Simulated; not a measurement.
# O6WSr2NiF, a composed functional: a self-consistent calculation at fixed positions

Program: an electronic-structure code (development build), plane waves with its own PAW datasets. The cell is a crystal's, with a point defect. It was generated, and needn't be a real material.

## Input

Lengths are in Å, energies in eV and positions fractional. Keys for the starting density, mixing and convergence are left out.

```yaml
crystal:
  lattice:
    - [0.014784, 4.02866, 4.015889]
    - [4.05575, -0.014198, 4.044871]
    - [4.012395, 4.014288, 0.029157]
  atoms:
    - { symbol: O, position: [0.754445, 0.249626, 0.243666] }
    - { symbol: O, position: [0.252026, 0.749066, 0.255541] }
    - { symbol: O, position: [0.254705, 0.755642, 0.742636] }
    - { symbol: O, position: [0.74593, 0.256109, 0.754404] }
    - { symbol: O, position: [0.262842, 0.253755, 0.739913] }
    - { symbol: O, position: [0.747937, 0.759249, 0.247207] }
    - { symbol: W, position: [0.002312, 0.995083, 0.000993] }
    - { symbol: Sr, position: [0.245081, 0.261678, 0.248827] }
    - { symbol: Sr, position: [0.75126, 0.759485, 0.751983] }
    - { symbol: Ni, position: [0.491244, 0.495788, 0.502577] }
    - { symbol: F, position: [0.452645, 0.222059, 0.776509] }
kpoints:
  mp_grid: { grid: [4, 4, 4], shift: [0.0, 0.0, 0.5] }
magnetization:
  spin_polarized: false
scf:
  occupations: { method: fermi_dirac }
  lower_state_search: "off"
hamiltonian:
  pseudopotentials: { kind: paw }
  xc: { exchange: r2scan, correlation: pbesol }
total_charge: 2
basis:
  ecutwfc: 500
```

## Result

- Free energy: -27630.8636 eV per cell, -2511.8967 eV per atom (its zero depends on the PAW datasets)
- Energy extrapolated to zero smearing: -27630.7881 eV per cell
- Valence electrons: 93
- k-points at the start of the run: 32
- Spin: not polarised

Electrons near each atom are the smooth valence density's integral over a sphere (radii in Å: O 0.95, W 1.40, Sr 1.40, Ni 1.38, F 0.96). The spheres may overlap, only waves up to 11 Å⁻¹ are summed, and the values aren't ionic charges.

| Atom | Electrons |
|---|---|
| O 1 | 5.66 |
| O 2 | 5.65 |
| O 3 | 5.65 |
| O 4 | 5.71 |
| O 5 | 6.78 |
| O 6 | 5.65 |
| W 7 | 12.50 |
| Sr 8 | 7.92 |
| Sr 9 | 7.93 |
| Ni 10 | 19.14 |
| F 11 | 7.82 |

Long-wave Fourier components of the smooth valence density, as its integral over the cell times exp(-iG·r), in electrons:

| h k l | d, Å | Re | Im |
|---|---|---|---|
| 0 1 0 | 4.679 | -4.39 | -5.85 |
| 1 1 1 | 4.657 | -11.4 | -2.48 |
| 1 0 0 | 4.635 | -11.7 | -2.50 |
| 0 0 1 | 4.613 | -4.72 | 5.91 |
| 1 0 1 | 4.029 | 22.6 | -4.96 |
| 0 1 1 | 4.026 | 27.7 | 0.51 |
| 1 1 0 | 4.016 | 19.7 | 7.42 |
| 1 2 1 | 2.864 | 17.5 | 5.22 |
| 1 -1 0 | 2.858 | 20.2 | -4.24 |
| 2 1 1 | 2.844 | 23.7 | 4.49 |
| 0 1 -1 | 2.844 | 15.0 | -1.32 |
| 1 1 2 | 2.838 | 20.2 | -4.46 |
| 1 0 -1 | 2.823 | 17.4 | 7.09 |
| 0 2 1 | 2.442 | -5.91 | -4.56 |

This state isn't known to be the ground state.
